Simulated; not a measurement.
# Ta2P2, revPBE0: a self-consistent calculation at fixed positions

Program: an electronic-structure code (development build), plane waves with its own PAW datasets. The cell matches entry 9008974 of the Crystallography Open Database, at 1.004 times its volume per atom.

## Input

Lengths are in Å, energies in eV and positions fractional. Keys for the starting density, mixing and convergence are left out.

```yaml
crystal:
  lattice:
    - [0.0, 3.334609, 0.0]
    - [3.334609, 0.0, 0.0]
    - [1.667304, 1.667304, -5.702882]
  atoms:
    - { symbol: Ta, position: [0.0, 0.0, 0.0] }
    - { symbol: Ta, position: [0.75, 0.25, 0.5] }
    - { symbol: P, position: [0.5, 0.5, 0.0] }
    - { symbol: P, position: [0.25, 0.75, 0.5] }
kpoints:
  mp_grid: { grid: [4, 4, 2], shift: [0, 0, 0] }
magnetization:
  spin_polarized: false
scf:
  occupations: { method: fermi_dirac }
hamiltonian:
  pseudopotentials: { kind: paw }
  xc: revpbe0
basis:
  ecutwfc: 420
```

## Result

The hybrid ran on the mesh above. Its free energy and density were then corrected to a 6×6×3 mesh, by adding the change that a revPBE run showed between the two meshes.

- Free energy: -21390.5139 eV per cell, -5347.6285 eV per atom (its zero depends on the PAW datasets)
- Valence electrons: 36
- k-points at the start of the run: 14
- Spin: not polarised

Electrons near each atom are the smooth valence density's integral over a sphere (radii in Å: Ta 1.40, P 1.39). The spheres may overlap, only waves up to 11 Å⁻¹ are summed, and the values aren't ionic charges.

| Atom | Electrons |
|---|---|
| Ta 1 | 11.51 |
| Ta 2 | 11.51 |
| P 3 | 5.25 |
| P 4 | 5.25 |

Long-wave Fourier components of the smooth valence density, as its integral over the cell times exp(-iG·r), in electrons:

| h k l | d, Å | Re | Im |
|---|---|---|---|
| 0 1 0 | 3.201 | 5.01 | -5.01 |
| 0 1 1 | 3.201 | 5.01 | 5.01 |
| 1 0 0 | 3.201 | 5.01 | 5.01 |
| 1 0 1 | 3.201 | 5.01 | -5.01 |
| 0 0 2 | 2.851 | 15.5 | 0.00 |
| 0 1 2 | 2.507 | 4.00 | -4.00 |
| 0 1 -1 | 2.507 | 4.00 | 4.00 |
| 1 0 2 | 2.507 | 4.00 | 4.00 |
| 1 0 -1 | 2.507 | 4.00 | -4.00 |
| 1 1 0 | 2.179 | 9.12 | 0.00 |
| 1 1 2 | 2.179 | 9.10 | 0.00 |
| 1 -1 1 | 2.179 | 9.11 | 0.00 |
| 1 -1 -1 | 2.179 | 9.11 | 0.00 |
| 0 1 -2 | 1.883 | 2.79 | -2.79 |

This state isn't known to be the ground state.
